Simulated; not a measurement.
# Nd2Ga2, PBE +U: a self-consistent calculation at fixed positions

Program: an electronic-structure code (development build), plane waves with its own PAW datasets. The cell is a known structure type with other elements put in, at an estimated volume. It was generated, and needn't be a real material.

## Input

Lengths are in Å, energies in eV and positions fractional. Keys for the starting density, mixing and convergence are left out.

```yaml
crystal:
  lattice:
    - [3.675961, 0.0, 0.0]
    - [0.0, 7.351922, 0.0]
    - [0.0, 0.0, 3.675961]
  atoms:
    - { symbol: Nd, position: [0.0, 0.0, 0.0], spin: 3.0 }
    - { symbol: Nd, position: [0.0, 0.5, 0.0], spin: -3.0 }
    - { symbol: Ga, position: [0.5, 0.25, 0.5] }
    - { symbol: Ga, position: [0.5, 0.75, 0.5] }
kpoints:
  mp_grid: { grid: [5, 3, 5], shift: [0.5, 0.5, 0.5] }
magnetization:
  spin_polarized: true
scf:
  occupations: { method: fermi_dirac }
hamiltonian:
  pseudopotentials: { kind: paw }
  xc: pbe
  hubbard:
    sites: [{ species: Nd, l: f, u_eff: 5.55 }]
    projectors: all-electron-ortho-atomic
basis:
  ecutwfc: 420
```

## Result

- Free energy: -22228.5964 eV per cell, -5557.1491 eV per atom (its zero depends on the PAW datasets)
- Energy extrapolated to zero smearing: -22228.5576 eV per cell
- Valence electrons: 54
- k-points at the start of the run: 38 (the crystal's symmetry wasn't imposed)
- Spin: collinear
- Total spin moment of the cell: about 0.0 μB

Electrons near each atom are the smooth valence density's integral over a sphere (radii in Å: Nd 1.40, Ga 1.40). The spheres may overlap, only waves up to 11 Å⁻¹ are summed, and the values aren't ionic charges. The spin moments are the program's own, from other spheres that don't overlap.

| Atom | Electrons | Spin moment, μB |
|---|---|---|
| Nd 1 | 11.46 | 3.13 |
| Nd 2 | 11.46 | -3.13 |
| Ga 3 | 11.99 | 0.00 |
| Ga 4 | 11.99 | 0.00 |

Long-wave Fourier components of the smooth valence density, as the integral over the cell of the density times exp(-iG·r), in electrons:

| h k l | d, Å | Re | Im |
|---|---|---|---|
| 0 0 1 | 3.676 | -3.96 | 0.00 |
| 0 2 0 | 3.676 | -3.97 | 0.00 |
| 1 0 0 | 3.676 | -3.96 | 0.00 |
| 0 2 1 | 2.599 | 27.1 | 0.00 |
| 0 2 -1 | 2.599 | 27.1 | 0.00 |
| 1 0 1 | 2.599 | 27.1 | 0.00 |
| 1 0 -1 | 2.599 | 27.1 | 0.00 |
| 1 2 0 | 2.599 | 27.1 | 0.00 |
| 1 -2 0 | 2.599 | 27.1 | 0.00 |
| 1 2 1 | 2.122 | -7.06 | 0.00 |
| 1 2 -1 | 2.122 | -7.04 | 0.00 |
| 1 -2 1 | 2.122 | -7.06 | 0.00 |
| 1 -2 -1 | 2.122 | -7.04 | 0.00 |
| 0 0 2 | 1.838 | 17.9 | 0.00 |

This state isn't known to be the ground state. An open f shell has many self-consistent states, and a run often ends in a higher one.
